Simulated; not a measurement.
# F8Li4Cs4, a composed functional: a self-consistent calculation at fixed positions

Program: an electronic-structure code (development build), plane waves with its own PAW datasets. The cell is strained, with displaced atoms. It was generated, and needn't be a real material.

## Input

Lengths are in Å, energies in eV and positions fractional. Keys for the starting density, mixing and convergence are left out.

```yaml
crystal:
  lattice:
    - [6.004154, 0.132947, 0.019213]
    - [2.873333, -5.880798, -0.063897]
    - [0.08938, -0.100741, -8.27425]
  atoms:
    - { symbol: F, position: [0.64826, 0.684721, 0.749615] }
    - { symbol: F, position: [0.331751, 0.324007, 0.248197] }
    - { symbol: Li, position: [0.450629, 0.573482, 0.637662] }
    - { symbol: Li, position: [0.950111, 0.587892, 0.871825] }
    - { symbol: Li, position: [0.532109, 0.417227, 0.366649] }
    - { symbol: Li, position: [0.056473, 0.414585, 0.136709] }
    - { symbol: Cs, position: [0.674132, 0.167463, 0.929121] }
    - { symbol: Cs, position: [0.162114, 0.185766, 0.577157] }
    - { symbol: Cs, position: [0.370997, 0.805073, 0.062454] }
    - { symbol: Cs, position: [0.844048, 0.810697, 0.416812] }
    - { symbol: F, position: [0.164187, 0.699863, 0.74847] }
    - { symbol: F, position: [0.841905, 0.305551, 0.251536] }
    - { symbol: F, position: [0.600343, 0.284405, 0.583666] }
    - { symbol: F, position: [0.12331, 0.278369, 0.930064] }
    - { symbol: F, position: [0.409014, 0.718209, 0.424756] }
    - { symbol: F, position: [0.892603, 0.715912, 0.074746] }
kpoints:
  mp_grid: { grid: [4, 3, 2], shift: [0.0, 0.0, 0.5] }
magnetization:
  spin_polarized: false
scf:
  occupations: { method: fermi_dirac }
  lower_state_search: "off"
hamiltonian:
  pseudopotentials: { kind: paw }
  xc: { exchange: r2scan, correlation: pbe }
basis:
  ecutwfc: 500
```

## Result

- Free energy: -30064.9572 eV per cell, -1879.0598 eV per atom (its zero depends on the PAW datasets)
- Energy extrapolated to zero smearing: -30064.9572 eV per cell
- Valence electrons: 104
- k-points at the start of the run: 12
- Spin: not polarised

Electrons near each atom are the smooth valence density's integral over a sphere (radii in Å: F 0.96, Li 1.40, Cs 1.40). The spheres may overlap, only waves up to 11 Å⁻¹ are summed, and the values aren't ionic charges.

| Atom | Electrons |
|---|---|
| F 1 | 6.74 |
| F 2 | 6.76 |
| Li 3 | 4.25 |
| Li 4 | 3.73 |
| Li 5 | 3.86 |
| Li 6 | 4.19 |
| Cs 7 | 6.71 |
| Cs 8 | 6.70 |
| Cs 9 | 6.71 |
| Cs 10 | 6.70 |
| F 11 | 6.75 |
| F 12 | 6.74 |
| F 13 | 6.77 |
| F 14 | 6.76 |
| F 15 | 6.76 |
| F 16 | 6.77 |

Long-wave Fourier components of the smooth valence density, as its integral over the cell times exp(-iG·r), in electrons:

| h k l | d, Å | Re | Im |
|---|---|---|---|
| 0 0 1 | 8.273 | 0.84 | 0.20 |
| 0 1 0 | 5.942 | -13.7 | 0.64 |
| 1 0 0 | 5.453 | -1.74 | -0.24 |
| 1 1 0 | 5.263 | -0.52 | -0.38 |
| 0 1 1 | 4.883 | -6.19 | 1.33 |
| 0 1 -1 | 4.771 | 7.54 | -0.74 |
| 1 0 -1 | 4.561 | 12.1 | 1.49 |
| 1 0 1 | 4.545 | 14.1 | -1.02 |
| 1 1 1 | 4.478 | -12.8 | 2.04 |
| 1 1 -1 | 4.404 | -14.1 | -1.46 |
| 0 0 2 | 4.136 | -0.15 | -0.21 |
| 0 1 2 | 3.435 | 9.22 | 1.36 |
| 1 -1 0 | 3.375 | 2.14 | 2.32 |
| 0 1 -2 | 3.356 | 12.0 | -0.68 |

This state isn't known to be the ground state.
